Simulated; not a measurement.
# V2O8Cs4Na2, PBEsol: a self-consistent calculation at fixed positions

Program: an electronic-structure code (development build), plane waves with its own PAW datasets. The cell matches entry 1540262 of the Crystallography Open Database, at 0.992 times its volume per atom.

## Input

Lengths are in Å, energies in eV and positions fractional. Keys for the starting density, mixing and convergence are left out.

```yaml
crystal:
  lattice:
    - [8.37513, 0.0, 0.0]
    - [0.0, 6.229246, 0.0]
    - [-0.284509, 0.0, 6.123927]
  atoms:
    - { symbol: V, position: [0.2422, 0.25, 0.2907] }
    - { symbol: V, position: [0.7578, 0.75, 0.7093] }
    - { symbol: O, position: [0.4471, 0.25, 0.3004] }
    - { symbol: O, position: [0.5529, 0.75, 0.6996] }
    - { symbol: Cs, position: [0.5038, 0.25, 0.7994] }
    - { symbol: Cs, position: [0.4962, 0.75, 0.2006] }
    - { symbol: O, position: [0.1756, 0.25, 0.5503] }
    - { symbol: O, position: [0.8244, 0.75, 0.4497] }
    - { symbol: Na, position: [0.0236, 0.25, 0.8673] }
    - { symbol: Na, position: [0.9764, 0.75, 0.1327] }
    - { symbol: O, position: [0.83, 0.529, 0.8486] }
    - { symbol: O, position: [0.17, 0.029, 0.1514] }
    - { symbol: O, position: [0.17, 0.471, 0.1514] }
    - { symbol: O, position: [0.83, 0.971, 0.8486] }
    - { symbol: Cs, position: [0.8149, 0.25, 0.3435] }
    - { symbol: Cs, position: [0.1851, 0.75, 0.6565] }
kpoints:
  mp_grid: { grid: [2, 3, 3], shift: [0.5, 0.5, 0.5] }
magnetization:
  spin_polarized: false
scf:
  occupations: { method: fermi_dirac }
  lower_state_search: "off"
hamiltonian:
  pseudopotentials: { kind: paw }
  xc: pbesol
basis:
  ecutwfc: 420
```

## Result

- Free energy: -35567.2822 eV per cell, -2222.9551 eV per atom (its zero depends on the PAW datasets)
- Energy extrapolated to zero smearing: -35567.2822 eV per cell
- Valence electrons: 128
- k-points at the start of the run: 6
- Spin: not polarised

Electrons near each atom are the smooth valence density's integral over a sphere (radii in Å: V 1.40, O 0.95, Cs 1.40, Na 1.40). The spheres may overlap, only waves up to 11 Å⁻¹ are summed, and the values aren't ionic charges.

| Atom | Electrons |
|---|---|
| V 1 | 14.90 |
| V 2 | 14.90 |
| O 3 | 5.66 |
| O 4 | 5.66 |
| Cs 5 | 6.69 |
| Cs 6 | 6.69 |
| O 7 | 5.67 |
| O 8 | 5.67 |
| Na 9 | 8.36 |
| Na 10 | 8.36 |
| O 11 | 5.67 |
| O 12 | 5.67 |
| O 13 | 5.67 |
| O 14 | 5.67 |
| Cs 15 | 6.69 |
| Cs 16 | 6.69 |

Long-wave Fourier components of the smooth valence density, as its integral over the cell times exp(-iG·r), in electrons:

| h k l | d, Å | Re | Im |
|---|---|---|---|
| 1 0 0 | 8.366 | 14.3 | 0.00 |
| 0 0 1 | 6.124 | 0.75 | 0.00 |
| 1 0 -1 | 5.055 | 35.2 | 0.00 |
| 1 1 0 | 4.996 | -29.7 | 0.00 |
| 1 -1 0 | 4.996 | 29.7 | 0.00 |
| 1 0 1 | 4.836 | -17.6 | 0.00 |
| 0 1 1 | 4.367 | -17.1 | 0.00 |
| 0 1 -1 | 4.367 | 17.1 | 0.00 |
| 2 0 0 | 4.183 | -11.5 | 0.00 |
| 1 1 -1 | 3.925 | -0.61 | 0.00 |
| 1 -1 -1 | 3.925 | 0.61 | 0.00 |
| 1 1 1 | 3.820 | 14.5 | 0.00 |
| 1 -1 1 | 3.820 | -14.5 | 0.00 |
| 2 0 -1 | 3.531 | 14.9 | 0.00 |

This state isn't known to be the ground state.
